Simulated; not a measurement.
# LuPd3, r2SCAN: a self-consistent calculation at fixed positions

Program: an electronic-structure code (development build), plane waves with its own PAW datasets. The cell matches entry 1523562 of the Crystallography Open Database, at 1.030 times its volume per atom.

## Input

Lengths are in Å, energies in eV and positions fractional. Keys for the starting density, mixing and convergence are left out.

```yaml
crystal:
  lattice:
    - [4.068234, 0.0, 0.0]
    - [0.0, 4.068234, 0.0]
    - [0.0, 0.0, 4.068234]
  atoms:
    - { symbol: Lu, position: [0.0, 0.0, 0.0] }
    - { symbol: Pd, position: [0.0, 0.5, 0.5] }
    - { symbol: Pd, position: [0.5, 0.0, 0.5] }
    - { symbol: Pd, position: [0.5, 0.5, 0.0] }
kpoints:
  mp_grid: { grid: [5, 5, 5], shift: [0.0, 0.0, 0.0] }
magnetization:
  spin_polarized: false
scf:
  occupations: { method: fermi_dirac, width: 0.0196 }
  lower_state_search: "off"
hamiltonian:
  pseudopotentials: { kind: paw }
  xc: r2scan
basis:
  ecutwfc: 500
```

## Result

- Free energy: -35704.6351 eV per cell, -8926.1588 eV per atom (its zero depends on the PAW datasets)
- Energy extrapolated to zero smearing: -35704.6322 eV per cell
- Valence electrons: 79
- k-points at the start of the run: 10
- Spin: not polarised

Electrons near each atom are the smooth valence density's integral over a sphere (radii in Å: Lu 1.40, Pd 1.40). The spheres may overlap, only waves up to 11 Å⁻¹ are summed, and the values aren't ionic charges.

| Atom | Electrons |
|---|---|
| Lu 1 | 23.02 |
| Pd 2 | 17.38 |
| Pd 3 | 17.38 |
| Pd 4 | 17.38 |

Long-wave Fourier components of the smooth valence density, as its integral over the cell times exp(-iG·r), in electrons:

| h k l | d, Å | Re | Im |
|---|---|---|---|
| 0 0 1 | 4.068 | 5.76 | 0.00 |
| 0 1 0 | 4.068 | 5.76 | 0.00 |
| 1 0 0 | 4.068 | 5.76 | 0.00 |
| 0 1 1 | 2.877 | 5.48 | 0.00 |
| 0 1 -1 | 2.877 | 5.48 | 0.00 |
| 1 0 1 | 2.877 | 5.48 | 0.00 |
| 1 0 -1 | 2.877 | 5.48 | 0.00 |
| 1 1 0 | 2.877 | 5.48 | 0.00 |
| 1 -1 0 | 2.877 | 5.48 | 0.00 |
| 1 1 1 | 2.349 | 42.0 | 0.00 |
| 1 1 -1 | 2.349 | 42.0 | 0.00 |
| 1 -1 1 | 2.349 | 42.0 | 0.00 |
| 1 -1 -1 | 2.349 | 42.0 | 0.00 |
| 0 0 2 | 2.034 | 35.5 | 0.00 |

This state isn't known to be the ground state.
